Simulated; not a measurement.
# GaNi5, r2SCAN: a self-consistent calculation at fixed positions

Program: an electronic-structure code (development build), plane waves with its own PAW datasets. The cell is a known structure type with other elements put in, at an estimated volume. It was generated, and needn't be a real material.

## Input

Lengths are in Å, energies in eV and positions fractional. Keys for the starting density, mixing and convergence are left out.

```yaml
crystal:
  lattice:
    - [4.840527, 0.0, 0.0]
    - [-2.420264, 4.192022, 0.0]
    - [0.0, 0.0, 3.787027]
  atoms:
    - { symbol: Ga, position: [0.0, 0.0, 0.0] }
    - { symbol: Ni, position: [0.5, 0.0, 0.5] }
    - { symbol: Ni, position: [0.5, 0.5, 0.5] }
    - { symbol: Ni, position: [0.0, 0.5, 0.5] }
    - { symbol: Ni, position: [0.3333, 0.6667, 0.0] }
    - { symbol: Ni, position: [0.6666, 0.3333, 0.0] }
kpoints:
  mp_grid: { grid: [4, 4, 5], shift: [0.0, 0.0, 0.0] }
magnetization:
  spin_polarized: false
scf:
  occupations: { method: fermi_dirac }
  lower_state_search: "off"
hamiltonian:
  pseudopotentials: { kind: paw }
  xc: r2scan
basis:
  ecutwfc: 500
```

## Result

- Free energy: -33015.2956 eV per cell, -5502.5493 eV per atom (its zero depends on the PAW datasets)
- Energy extrapolated to zero smearing: -33015.1727 eV per cell
- Valence electrons: 103
- k-points at the start of the run: 21
- Spin: not polarised

Electrons near each atom are the smooth valence density's integral over a sphere (radii in Å: Ga 1.40, Ni 1.38). The spheres may overlap, only waves up to 11 Å⁻¹ are summed, and the values aren't ionic charges.

| Atom | Electrons |
|---|---|
| Ga 1 | 11.70 |
| Ni 2 | 17.95 |
| Ni 3 | 17.95 |
| Ni 4 | 17.95 |
| Ni 5 | 17.90 |
| Ni 6 | 17.90 |

Long-wave Fourier components of the smooth valence density, as its integral over the cell times exp(-iG·r), in electrons:

| h k l | d, Å | Re | Im |
|---|---|---|---|
| 0 1 0 | 4.192 | -20.4 | 0.00 |
| 1 0 0 | 4.192 | -20.4 | 0.00 |
| 1 -1 0 | 4.192 | -20.4 | 0.00 |
| 0 0 1 | 3.787 | -4.89 | 0.00 |
| 0 1 1 | 2.810 | 8.72 | 0.00 |
| 0 1 -1 | 2.810 | 8.72 | 0.00 |
| 1 0 1 | 2.810 | 8.72 | 0.00 |
| 1 0 -1 | 2.810 | 8.72 | 0.00 |
| 1 -1 1 | 2.810 | 8.72 | 0.00 |
| 1 -1 -1 | 2.810 | 8.72 | 0.00 |
| 1 1 0 | 2.420 | 19.9 | 0.01 |
| 1 -2 0 | 2.420 | 19.9 | 0.01 |
| 2 -1 0 | 2.420 | 19.9 | 0.02 |
| 0 2 0 | 2.096 | 28.9 | 0.00 |

This state isn't known to be the ground state.
